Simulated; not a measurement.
# Si2Ir2La, HSE06: a self-consistent calculation at fixed positions

Program: an electronic-structure code (development build), plane waves with its own PAW datasets. The cell is strained, with displaced atoms. It was generated, and needn't be a real material.

## Input

Lengths are in Å, energies in eV and positions fractional. Keys for the starting density, mixing and convergence are left out.

```yaml
crystal:
  lattice:
    - [-0.002443, 4.050411, -0.015551]
    - [4.060004, -0.002443, -0.001881]
    - [2.031135, 2.043447, -5.111418]
  atoms:
    - { symbol: Si, position: [0.363935, 0.37086, 0.248682] }
    - { symbol: Si, position: [0.629133, 0.626263, 0.745072] }
    - { symbol: Ir, position: [0.744682, 0.241955, 0.497449] }
    - { symbol: Ir, position: [0.255381, 0.743652, 0.500069] }
    - { symbol: La, position: [0.986775, 0.99741, 0.012273] }
kpoints:
  mp_grid: { grid: [3, 3, 3], shift: [0, 0, 0] }
magnetization:
  spin_polarized: false
scf:
  occupations: { method: fermi_dirac }
hamiltonian:
  pseudopotentials: { kind: paw }
  xc: hse06
basis:
  ecutwfc: 420
```

## Result

The hybrid ran on the mesh above. Its free energy and density were then corrected to a 5×5×4 mesh, by adding the change that a PBE run showed between the two meshes.

- Free energy: -31406.9373 eV per cell, -6281.3875 eV per atom (its zero depends on the PAW datasets)
- Valence electrons: 53
- k-points at the start of the run: 14
- Spin: not polarised

Electrons near each atom are the smooth valence density's integral over a sphere (radii in Å: Si 1.40, Ir 1.40, La 1.40). The spheres may overlap, only waves up to 11 Å⁻¹ are summed, and the values aren't ionic charges.

| Atom | Electrons |
|---|---|
| Si 1 | 4.06 |
| Si 2 | 4.07 |
| Ir 3 | 16.36 |
| Ir 4 | 16.36 |
| La 5 | 8.27 |

Long-wave Fourier components of the smooth valence density, as its integral over the cell times exp(-iG·r), in electrons:

| h k l | d, Å | Re | Im |
|---|---|---|---|
| 0 0 1 | 5.103 | -20.6 | -0.80 |
| 1 0 1 | 3.775 | 4.00 | -0.06 |
| 0 1 1 | 3.774 | 2.72 | -0.43 |
| 0 1 0 | 3.771 | 3.24 | 0.07 |
| 1 0 0 | 3.755 | 2.36 | 0.41 |
| 1 -1 0 | 2.869 | -13.6 | 1.15 |
| 1 1 1 | 2.866 | -13.6 | -0.83 |
| 1 0 2 | 2.615 | 3.09 | -0.16 |
| 0 1 2 | 2.609 | 4.30 | -0.35 |
| 0 1 -1 | 2.606 | 4.00 | 0.26 |
| 1 0 -1 | 2.595 | 4.33 | 0.47 |
| 0 0 2 | 2.551 | 17.9 | -0.22 |
| 1 -1 1 | 2.506 | 18.9 | -0.65 |
| 1 1 2 | 2.505 | 18.8 | 0.84 |

This state isn't known to be the ground state.
